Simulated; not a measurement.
# Hf2Si2Se2, PBE: a self-consistent calculation at fixed positions

Program: an electronic-structure code (development build), plane waves with its own PAW datasets. The cell matches entry 1538433 of the Crystallography Open Database, at 1.038 times its volume per atom.

## Input

Lengths are in Å, energies in eV and positions fractional. Keys for the starting density, mixing and convergence are left out.

```yaml
crystal:
  lattice:
    - [3.675394, 0.0, 0.0]
    - [0.0, 3.675394, 0.0]
    - [0.0, 0.0, 8.424043]
  atoms:
    - { symbol: Hf, position: [0.0, 0.5, 0.259] }
    - { symbol: Hf, position: [0.5, 0.0, 0.741] }
    - { symbol: Si, position: [0.0, 0.0, 0.0] }
    - { symbol: Si, position: [0.5, 0.5, 0.0] }
    - { symbol: Se, position: [0.0, 0.5, 0.615] }
    - { symbol: Se, position: [0.5, 0.0, 0.385] }
kpoints:
  mp_grid: { grid: [5, 5, 2], shift: [0.5, 0.5, 0.0] }
magnetization:
  spin_polarized: false
scf:
  occupations: { method: fermi_dirac }
  lower_state_search: "off"
hamiltonian:
  pseudopotentials: { kind: paw }
  xc: pbe
basis:
  ecutwfc: 420
```

## Result

- Free energy: -43658.2924 eV per cell, -7276.3821 eV per atom (its zero depends on the PAW datasets)
- Energy extrapolated to zero smearing: -43658.2613 eV per cell
- Valence electrons: 92
- k-points at the start of the run: 12
- Spin: not polarised

Electrons near each atom are the smooth valence density's integral over a sphere (radii in Å: Hf 1.40, Si 1.40, Se 1.40). The spheres may overlap, only waves up to 11 Å⁻¹ are summed, and the values aren't ionic charges.

| Atom | Electrons |
|---|---|
| Hf 1 | 23.90 |
| Hf 2 | 23.90 |
| Si 3 | 3.46 |
| Si 4 | 3.46 |
| Se 5 | 15.17 |
| Se 6 | 15.17 |

Long-wave Fourier components of the smooth valence density, as its integral over the cell times exp(-iG·r), in electrons:

| h k l | d, Å | Re | Im |
|---|---|---|---|
| 0 0 1 | 8.424 | -18.5 | 0.00 |
| 0 0 2 | 4.212 | -33.7 | 0.00 |
| 0 1 1 | 3.369 | 0.00 | 21.7 |
| 0 1 -1 | 3.369 | 0.00 | -21.7 |
| 1 0 1 | 3.369 | 0.00 | -21.7 |
| 1 0 -1 | 3.369 | 0.00 | 21.7 |
| 0 0 3 | 2.808 | 18.8 | 0.00 |
| 0 1 2 | 2.769 | 0.00 | 16.9 |
| 0 1 -2 | 2.769 | 0.00 | -16.9 |
| 1 0 2 | 2.769 | 0.00 | -16.9 |
| 1 0 -2 | 2.769 | 0.00 | 16.9 |
| 1 1 0 | 2.599 | -49.6 | 0.00 |
| 1 -1 0 | 2.599 | -49.6 | 0.00 |
| 1 1 1 | 2.483 | 17.0 | 0.00 |

This state isn't known to be the ground state.
